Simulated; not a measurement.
# SnGeNi2, PBE: a self-consistent calculation at fixed positions

Program: an electronic-structure code (development build), plane waves with its own PAW datasets. The cell is a known structure type with other elements put in, at an estimated volume, with no exact symmetry. It was generated, and needn't be a real material.

## Input

Lengths are in Å, energies in eV and positions fractional. Keys for the starting density, mixing and convergence are left out.

```yaml
crystal:
  lattice:
    - [0.015119, 2.972906, 2.991337]
    - [3.048106, -0.05821, 3.064665]
    - [3.028248, 3.026377, -0.038352]
  atoms:
    - { symbol: Sn, position: [0.554822, 0.468785, 0.49815] }
    - { symbol: Ge, position: [0.965929, 0.023599, 0.007095] }
    - { symbol: Ni, position: [0.24457, 0.289641, 0.260691], spin: 1.59, spin_axis: [0.0, 0.0, 1.0] }
    - { symbol: Ni, position: [0.865306, 0.700168, 0.758305], spin: 1.59, spin_axis: [0.94182, 0.0, 0.33611] }
kpoints:
  mp_grid: { grid: [5, 5, 5], shift: [0.5, 0.0, 0.0] }
magnetization:
  noncollinear: true
  spin_orbit: false
scf:
  occupations: { method: cold, width: 0.223 }
hamiltonian:
  pseudopotentials: { kind: paw }
  xc: pbe
basis:
  ecutwfc: 420
```

## Result

The moments were held by a constraint that the input above leaves out: spin_locking {"lock_directions": true}.

- Free energy: -21998.0230 eV per cell, -5499.5058 eV per atom (its zero depends on the PAW datasets)
- Energy extrapolated to zero smearing: -21998.0238 eV per cell
- Valence electrons: 64
- k-points at the start of the run: 63
- Spin: spinor wavefunctions, with every site's spin moment under 0.01 μB

Electrons near each atom are the smooth valence density's integral over a sphere (radii in Å: Sn 1.40, Ge 1.40, Ni 1.38). The spheres may overlap, only waves up to 11 Å⁻¹ are summed, and the values aren't ionic charges.

| Atom | Electrons |
|---|---|
| Sn 1 | 12.60 |
| Ge 2 | 13.18 |
| Ni 3 | 17.94 |
| Ni 4 | 17.93 |

Long-wave Fourier components of the smooth valence density, as its integral over the cell times exp(-iG·r), in electrons:

| h k l | d, Å | Re | Im |
|---|---|---|---|
| 0 1 0 | 3.563 | -6.85 | -3.64 |
| 0 0 1 | 3.532 | 1.04 | -0.57 |
| 1 1 1 | 3.473 | -1.09 | 2.44 |
| 1 0 0 | 3.450 | 11.7 | 1.61 |
| 1 1 0 | 3.046 | -8.15 | 7.89 |
| 0 1 1 | 3.030 | -8.71 | 0.57 |
| 1 0 1 | 3.027 | -6.13 | 9.06 |
| 0 1 -1 | 2.188 | 35.1 | 2.26 |
| 1 2 1 | 2.161 | 34.0 | -7.98 |
| 1 -1 0 | 2.143 | 28.3 | -6.66 |
| 1 1 2 | 2.140 | 33.3 | -10.2 |
| 1 0 -1 | 2.136 | 32.3 | -5.79 |
| 2 1 1 | 2.109 | 26.9 | -13.7 |
| 1 2 0 | 1.860 | 5.52 | -1.77 |
